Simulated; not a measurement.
# K4Ge2As4, PBE: a self-consistent calculation at fixed positions

Program: an electronic-structure code (development build), plane waves with its own PAW datasets. The cell is strained, with displaced atoms. It was generated, and needn't be a real material.

## Input

Lengths are in Å, energies in eV and positions fractional. Keys for the starting density, mixing and convergence are left out.

```yaml
crystal:
  lattice:
    - [0.022611, 0.019603, 6.574472]
    - [6.803207, -3.571752, 3.299665]
    - [6.713728, 3.445284, -3.253767]
  atoms:
    - { symbol: K, position: [0.341172, 0.012825, 0.711903] }
    - { symbol: K, position: [0.683642, 0.978711, 0.317432] }
    - { symbol: K, position: [0.144277, 0.702948, 0.014142] }
    - { symbol: K, position: [0.824669, 0.315489, 0.969696] }
    - { symbol: Ge, position: [0.245202, 0.498383, 0.479913] }
    - { symbol: Ge, position: [0.751703, 0.505272, 0.501972] }
    - { symbol: As, position: [0.336485, 0.764377, 0.428599] }
    - { symbol: As, position: [0.684436, 0.21551, 0.568219] }
    - { symbol: As, position: [0.146293, 0.437971, 0.756332] }
    - { symbol: As, position: [0.837129, 0.565543, 0.23086] }
kpoints:
  mp_grid: { grid: [4, 3, 3], shift: [0.0, 0.5, 0.0] }
magnetization:
  spin_polarized: false
scf:
  occupations: { method: fermi_dirac }
  lower_state_search: "off"
hamiltonian:
  pseudopotentials: { kind: paw }
  xc: pbe
basis:
  ecutwfc: 420
```

## Result

- Free energy: -34169.3109 eV per cell, -3416.9311 eV per atom (its zero depends on the PAW datasets)
- Energy extrapolated to zero smearing: -34169.3085 eV per cell
- Valence electrons: 124
- k-points at the start of the run: 19
- Spin: not polarised

Electrons near each atom are the smooth valence density's integral over a sphere (radii in Å: K 1.40, Ge 1.40, As 1.40). The spheres may overlap, only waves up to 11 Å⁻¹ are summed, and the values aren't ionic charges.

| Atom | Electrons |
|---|---|
| K 1 | 7.81 |
| K 2 | 7.82 |
| K 3 | 7.83 |
| K 4 | 7.81 |
| Ge 5 | 13.08 |
| Ge 6 | 13.20 |
| As 7 | 14.12 |
| As 8 | 14.06 |
| As 9 | 14.16 |
| As 10 | 14.16 |

Long-wave Fourier components of the smooth valence density, as its integral over the cell times exp(-iG·r), in electrons:

| h k l | d, Å | Re | Im |
|---|---|---|---|
| 0 1 1 | 6.757 | 35.2 | 2.23 |
| 0 1 0 | 6.290 | -36.3 | 1.51 |
| 0 0 1 | 6.193 | -37.4 | -0.36 |
| 1 1 0 | 5.928 | -1.38 | -0.18 |
| 1 0 -1 | 5.896 | 1.16 | -1.63 |
| 1 0 0 | 4.818 | 4.00 | 2.75 |
| 1 1 -1 | 4.789 | -2.34 | -0.23 |
| 1 2 0 | 3.941 | 21.5 | 2.10 |
| 1 -1 -1 | 3.938 | 17.3 | -2.89 |
| 1 1 1 | 3.909 | -14.5 | -2.11 |
| 1 0 -2 | 3.875 | -21.2 | 3.83 |
| 0 2 1 | 3.827 | -25.4 | 2.86 |
| 0 1 2 | 3.762 | -24.6 | -0.29 |
| 1 2 1 | 3.728 | -4.70 | -1.92 |

This state isn't known to be the ground state.
